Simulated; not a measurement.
# Se4Tl4Cl4, PBE: a self-consistent calculation at fixed positions

Program: an electronic-structure code (development build), plane waves with its own PAW datasets. The cell is a known structure type with other elements put in, at an estimated volume. It was generated, and needn't be a real material.

## Input

Lengths are in Å, energies in eV and positions fractional. Keys for the starting density, mixing and convergence are left out.

```yaml
crystal:
  lattice:
    - [7.849608, 0.0, 0.0]
    - [0.0, 4.046435, 0.0]
    - [0.0, 0.0, 10.119378]
  atoms:
    - { symbol: Se, position: [0.8214, 0.25, 0.9514] }
    - { symbol: Se, position: [0.6786, 0.75, 0.4514] }
    - { symbol: Se, position: [0.3214, 0.25, 0.5486] }
    - { symbol: Se, position: [0.1786, 0.75, 0.0486] }
    - { symbol: Tl, position: [0.13966, 0.25, 0.8677] }
    - { symbol: Tl, position: [0.36034, 0.75, 0.3677] }
    - { symbol: Tl, position: [0.63966, 0.25, 0.6323] }
    - { symbol: Tl, position: [0.86034, 0.75, 0.1323] }
    - { symbol: Cl, position: [0.5194, 0.25, 0.1927] }
    - { symbol: Cl, position: [0.9806, 0.75, 0.6927] }
    - { symbol: Cl, position: [0.0194, 0.25, 0.3073] }
    - { symbol: Cl, position: [0.4806, 0.75, 0.8073] }
kpoints:
  mp_grid: { grid: [3, 5, 2], shift: [0.0, 0.5, 0.0] }
magnetization:
  spin_polarized: false
scf:
  occupations: { method: fermi_dirac }
  lower_state_search: "off"
hamiltonian:
  pseudopotentials: { kind: paw }
  xc: pbe
basis:
  ecutwfc: 420
```

## Result

- Free energy: -71971.8932 eV per cell, -5997.6578 eV per atom (its zero depends on the PAW datasets)
- Energy extrapolated to zero smearing: -71971.7904 eV per cell
- Valence electrons: 144
- k-points at the start of the run: 12
- Spin: not polarised

Electrons near each atom are the smooth valence density's integral over a sphere (radii in Å: Se 1.40, Tl 1.40, Cl 1.28). The spheres may overlap, only waves up to 11 Å⁻¹ are summed, and the values aren't ionic charges.

| Atom | Electrons |
|---|---|
| Se 1 | 14.89 |
| Se 2 | 14.89 |
| Se 3 | 14.89 |
| Se 4 | 14.89 |
| Tl 5 | 11.18 |
| Tl 6 | 11.18 |
| Tl 7 | 11.18 |
| Tl 8 | 11.18 |
| Cl 9 | 6.11 |
| Cl 10 | 6.11 |
| Cl 11 | 6.11 |
| Cl 12 | 6.11 |

Long-wave Fourier components of the smooth valence density, as its integral over the cell times exp(-iG·r), in electrons:

| h k l | d, Å | Re | Im |
|---|---|---|---|
| 1 0 1 | 6.202 | 34.1 | 0.00 |
| 1 0 -1 | 6.202 | 34.1 | 0.00 |
| 0 0 2 | 5.060 | 24.8 | 0.00 |
| 1 0 2 | 4.253 | 2.69 | 0.00 |
| 1 0 -2 | 4.253 | -2.69 | 0.00 |
| 2 0 0 | 3.925 | -19.1 | 0.00 |
| 0 1 1 | 3.757 | 22.4 | 0.00 |
| 0 1 -1 | 3.757 | -22.4 | 0.00 |
| 2 0 1 | 3.659 | 8.50 | 0.00 |
| 2 0 -1 | 3.659 | -8.50 | 0.00 |
| 1 1 1 | 3.389 | 24.8 | 0.00 |
| 1 1 -1 | 3.389 | 24.8 | 0.00 |
| 1 -1 1 | 3.389 | -24.8 | 0.00 |
| 1 -1 -1 | 3.389 | -24.8 | 0.00 |

This state isn't known to be the ground state.
